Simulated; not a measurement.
# Pr2Ag4Si4, BLYP: a self-consistent calculation at fixed positions

Program: an electronic-structure code (development build), plane waves with its own PAW datasets. The cell is a slab in vacuum. It was generated, and needn't be a real material.

## Input

Lengths are in Å, energies in eV and positions fractional. Keys for the starting density, mixing and convergence are left out.

```yaml
crystal:
  lattice:
    - [4.506697, 0.0, 0.0]
    - [0.078759, -4.204669, 0.0]
    - [0.0, 0.0, 18.173621]
  atoms:
    - { symbol: Pr, position: [0.342301, 0.308682, 0.190164] }
    - { symbol: Pr, position: [0.877812, 0.798525, 0.492959] }
    - { symbol: Ag, position: [0.319081, 0.815241, 0.039302] }
    - { symbol: Ag, position: [0.861434, 0.314128, 0.341831] }
    - { symbol: Ag, position: [0.825991, 0.318393, 0.037267] }
    - { symbol: Ag, position: [0.353174, 0.815605, 0.345137] }
    - { symbol: Si, position: [0.850886, 0.830619, 0.261967] }
    - { symbol: Si, position: [0.376565, 0.309326, 0.563257] }
    - { symbol: Si, position: [0.828601, 0.825947, 0.116667] }
    - { symbol: Si, position: [0.360072, 0.317747, 0.41821] }
kpoints:
  mp_grid: { grid: [4, 4, 1], shift: [0.5, 0.5, 0.0] }
magnetization:
  spin_polarized: false
scf:
  occupations: { method: fermi_dirac }
  lower_state_search: "off"
hamiltonian:
  pseudopotentials: { kind: paw }
  xc: blyp
basis:
  ecutwfc: 420
```

## Result

- Free energy: -46888.5739 eV per cell, -4688.8574 eV per atom (its zero depends on the PAW datasets)
- Energy extrapolated to zero smearing: -46888.0756 eV per cell
- Valence electrons: 118
- k-points at the start of the run: 8
- Spin: not polarised

Electrons near each atom are the smooth valence density's integral over a sphere (radii in Å: Pr 1.40, Ag 1.40, Si 1.40). The spheres may overlap, only waves up to 11 Å⁻¹ are summed, and the values aren't ionic charges.

| Atom | Electrons |
|---|---|
| Pr 1 | 10.35 |
| Pr 2 | 10.32 |
| Ag 3 | 18.00 |
| Ag 4 | 18.24 |
| Ag 5 | 18.04 |
| Ag 6 | 18.25 |
| Si 7 | 3.29 |
| Si 8 | 2.93 |
| Si 9 | 3.30 |
| Si 10 | 3.37 |

Long-wave Fourier components of the smooth valence density, as its integral over the cell times exp(-iG·r), in electrons:

| h k l | d, Å | Re | Im |
|---|---|---|---|
| 0 0 1 | 18.174 | 3.31 | -59.3 |
| 0 0 2 | 9.087 | 22.3 | 7.23 |
| 0 0 3 | 6.058 | 37.3 | -25.7 |
| 0 0 4 | 4.543 | 3.83 | -39.3 |
| 1 0 0 | 4.506 | 2.00 | -1.59 |
| 1 0 1 | 4.373 | -7.69 | -2.45 |
| 1 0 -1 | 4.373 | 0.05 | -5.13 |
| 0 1 0 | 4.205 | -0.30 | -0.01 |
| 0 1 1 | 4.096 | -5.46 | -4.71 |
| 0 1 -1 | 4.096 | 1.91 | -6.67 |
| 1 0 2 | 4.037 | 3.02 | 9.40 |
| 1 0 -2 | 4.037 | 8.80 | 3.65 |
| 0 1 2 | 3.816 | -1.25 | 10.3 |
| 0 1 -2 | 3.816 | 5.90 | 7.67 |

This state isn't known to be the ground state.
